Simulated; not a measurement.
# Ge2GdRu2, PBE: a self-consistent calculation at fixed positions

Program: an electronic-structure code (development build), plane waves with its own PAW datasets. The cell is a known structure type with other elements put in, then strained and with its atoms displaced. It was generated, and needn't be a real material.

## Input

Lengths are in Å, energies in eV and positions fractional. Keys for the starting density, mixing and convergence are left out.

```yaml
crystal:
  lattice:
    - [-0.096751, 4.24315, 0.061495]
    - [4.342426, -0.096751, 0.000165]
    - [2.122645, 2.001509, -4.947008]
  atoms:
    - { symbol: Ge, position: [0.307507, 0.358435, 0.306041] }
    - { symbol: Ge, position: [0.561284, 0.569196, 0.772817] }
    - { symbol: Gd, position: [0.96594, 0.049419, 0.958938] }
    - { symbol: Ru, position: [0.79965, 0.258247, 0.490189] }
    - { symbol: Ru, position: [0.178127, 0.737036, 0.527246] }
kpoints:
  mp_grid: { grid: [5, 5, 4], shift: [0.0, 0.0, 0.5] }
magnetization:
  spin_polarized: true
scf:
  occupations: { method: fermi_dirac }
hamiltonian:
  pseudopotentials: { kind: paw }
  xc: pbe
basis:
  ecutwfc: 420
```

## Result

- Free energy: -29680.3456 eV per cell, -5936.0691 eV per atom (its zero depends on the PAW datasets)
- Energy extrapolated to zero smearing: -29680.3003 eV per cell
- Valence electrons: 78
- k-points at the start of the run: 50
- Spin: collinear
- Total spin moment of the cell: about 7.0 μB

Electrons near each atom are the smooth valence density's integral over a sphere (radii in Å: Ge 1.40, Gd 1.40, Ru 1.40). The spheres may overlap, only waves up to 11 Å⁻¹ are summed, and the values aren't ionic charges. The spin moments are the program's own, from other spheres that don't overlap.

| Atom | Electrons | Spin moment, μB |
|---|---|---|
| Ge 1 | 14.02 | 0.00 |
| Ge 2 | 13.34 | -0.01 |
| Gd 3 | 15.70 | 6.91 |
| Ru 4 | 15.66 | 0.00 |
| Ru 5 | 15.40 | -0.01 |

Long-wave Fourier components of the smooth valence density, as its integral over the cell times exp(-iG·r), in electrons:

| h k l | d, Å | Re | Im |
|---|---|---|---|
| 0 0 1 | 4.976 | -14.9 | 5.72 |
| 0 1 0 | 3.979 | -6.56 | -7.90 |
| 0 1 1 | 3.976 | -0.23 | -0.39 |
| 1 0 0 | 3.941 | 7.12 | -2.87 |
| 1 0 1 | 3.860 | -8.85 | 3.32 |
| 1 -1 0 | 3.103 | 9.47 | 8.00 |
| 1 1 1 | 2.966 | 9.38 | 8.38 |
| 1 -1 -1 | 2.657 | 20.5 | 2.31 |
| 1 0 -1 | 2.650 | 12.2 | 7.19 |
| 0 1 -1 | 2.637 | 21.8 | 0.95 |
| 0 1 2 | 2.634 | 27.3 | -2.67 |
| 1 -1 1 | 2.609 | 23.4 | 6.28 |
| 1 0 2 | 2.577 | 23.7 | 4.67 |
| 1 1 0 | 2.572 | 25.2 | 1.51 |

This state isn't known to be the ground state.
